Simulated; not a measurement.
# Na3F3O3Ta, r2SCAN: a self-consistent calculation at fixed positions

Program: an electronic-structure code (development build), plane waves with its own PAW datasets. The cell is a known structure type with other elements put in, at an estimated volume. It was generated, and needn't be a real material.

## Input

Lengths are in Å, energies in eV and positions fractional. Keys for the starting density, mixing and convergence are left out.

```yaml
crystal:
  lattice:
    - [0.0, -3.234677, 4.653493]
    - [2.733181, -1.729988, -4.653493]
    - [5.875594, 0.0, 0.0]
  atoms:
    - { symbol: Na, position: [0.2275, 0.455, 0.3175] }
    - { symbol: F, position: [0.8246, 0.9566, 0.6908] }
    - { symbol: F, position: [0.3526, 0.1772, 0.6908] }
    - { symbol: F, position: [0.132, 0.4846, 0.6908] }
    - { symbol: O, position: [0.2542, 0.1548, 0.1533] }
    - { symbol: O, position: [0.6919, 0.9461, 0.1533] }
    - { symbol: O, position: [0.9006, 0.5925, 0.1533] }
    - { symbol: Ta, position: [0.0, 0.0, 0.0] }
    - { symbol: Na, position: [0.7349, 0.4698, 0.7953] }
    - { symbol: Na, position: [0.51, 0.02, 0.47] }
kpoints:
  mp_grid: { grid: [4, 5, 4], shift: [0.5, 0.0, 0.0] }
magnetization:
  spin_polarized: false
scf:
  occupations: { method: fermi_dirac }
  lower_state_search: "off"
hamiltonian:
  pseudopotentials: { kind: paw }
  xc: r2scan
basis:
  ecutwfc: 500
```

## Result

- Free energy: -18554.8298 eV per cell, -1855.4830 eV per atom (its zero depends on the PAW datasets)
- Energy extrapolated to zero smearing: -18554.7036 eV per cell
- Valence electrons: 79
- k-points at the start of the run: 40
- Spin: not polarised

Electrons near each atom are the smooth valence density's integral over a sphere (radii in Å: Na 1.40, F 0.96, O 0.95, Ta 1.40). The spheres may overlap, only waves up to 11 Å⁻¹ are summed, and the values aren't ionic charges.

| Atom | Electrons |
|---|---|
| Na 1 | 8.36 |
| F 2 | 6.77 |
| F 3 | 6.77 |
| F 4 | 6.77 |
| O 5 | 5.75 |
| O 6 | 5.75 |
| O 7 | 5.75 |
| Ta 8 | 12.74 |
| Na 9 | 8.33 |
| Na 10 | 8.39 |

Long-wave Fourier components of the smooth valence density, as its integral over the cell times exp(-iG·r), in electrons:

| h k l | d, Å | Re | Im |
|---|---|---|---|
| 0 0 1 | 4.880 | 3.12 | 3.49 |
| 1 -1 0 | 4.654 | 7.58 | 0.80 |
| 0 1 1 | 4.654 | 7.58 | 0.80 |
| 1 0 0 | 4.654 | 7.58 | -0.80 |
| 0 1 0 | 4.077 | 7.50 | -8.64 |
| 1 -1 -1 | 4.077 | 7.50 | -8.64 |
| 1 0 1 | 4.077 | 7.50 | 8.64 |
| 1 0 -1 | 2.934 | 19.3 | 5.93 |
| 1 -1 1 | 2.934 | 19.3 | -5.93 |
| 0 1 2 | 2.934 | 19.3 | -5.93 |
| 1 -2 -1 | 2.834 | 13.8 | -1.92 |
| 2 -1 0 | 2.834 | 13.8 | 1.92 |
| 1 1 1 | 2.834 | 13.8 | -1.92 |
| 0 1 -1 | 2.515 | -2.17 | 4.49 |

This state isn't known to be the ground state.
